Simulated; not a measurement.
# As2La2, PBEsol with spin-orbit coupling: a self-consistent calculation at fixed positions

Program: an electronic-structure code (development build), plane waves with its own PAW datasets. The cell is strained, with displaced atoms. It was generated, and needn't be a real material.

## Input

Lengths are in Å, energies in eV and positions fractional. Keys for the starting density, mixing and convergence are left out.

```yaml
crystal:
  lattice:
    - [-3.031488, 6.092685, 3.248715]
    - [3.164274, 0.066162, 3.249179]
    - [3.082118, 2.997499, 0.148318]
  atoms:
    - { symbol: As, position: [0.031982, 0.988178, 0.98042] }
    - { symbol: As, position: [0.49557, 0.551856, 0.969009] }
    - { symbol: La, position: [0.209172, 0.698415, 0.570581] }
    - { symbol: La, position: [0.72326, 0.289121, 0.585529] }
kpoints:
  mp_grid: { grid: [3, 5, 5], shift: [0.0, 0.0, 0.5] }
magnetization:
  noncollinear: true
  spin_orbit: true
scf:
  occupations: { method: fermi_dirac, width: 0.029 }
hamiltonian:
  pseudopotentials: { kind: paw_fr }
  xc: pbesol
basis:
  ecutwfc: 420
```

## Result

- Free energy: -21964.4558 eV per cell, -5491.1139 eV per atom (its zero depends on the PAW datasets)
- Energy extrapolated to zero smearing: -21964.4558 eV per cell
- Valence electrons: 52
- k-points at the start of the run: 38
- Spin: spinor wavefunctions, with every site's spin moment under 0.01 μB

Electrons near each atom are the smooth valence density's integral over a sphere (radii in Å: As 1.40, La 1.40). The spheres may overlap, only waves up to 11 Å⁻¹ are summed, and the values aren't ionic charges.

| Atom | Electrons |
|---|---|
| As 1 | 14.26 |
| As 2 | 14.17 |
| La 3 | 8.27 |
| La 4 | 8.20 |

Long-wave Fourier components of the smooth valence density, as its integral over the cell times exp(-iG·r), in electrons:

| h k l | d, Å | Re | Im |
|---|---|---|---|
| 1 0 0 | 7.144 | 0.49 | -3.03 |
| 0 1 0 | 3.794 | -2.57 | 4.49 |
| 0 1 1 | 3.780 | 3.12 | 2.17 |
| 1 1 1 | 3.670 | 13.1 | 1.15 |
| 1 0 1 | 3.582 | -0.67 | -3.12 |
| 2 0 0 | 3.572 | 12.2 | -8.09 |
| 1 -1 0 | 3.568 | 11.5 | -0.90 |
| 0 0 1 | 3.447 | 13.1 | 8.19 |
| 1 1 0 | 3.169 | 28.5 | -2.39 |
| 1 -1 -1 | 3.087 | 26.0 | 2.44 |
| 2 0 1 | 3.003 | 27.4 | -0.81 |
| 2 1 1 | 2.915 | -3.31 | -1.18 |
| 2 -1 0 | 2.808 | 0.94 | -7.40 |
| 1 0 -1 | 2.778 | -0.34 | -1.41 |

This state isn't known to be the ground state.
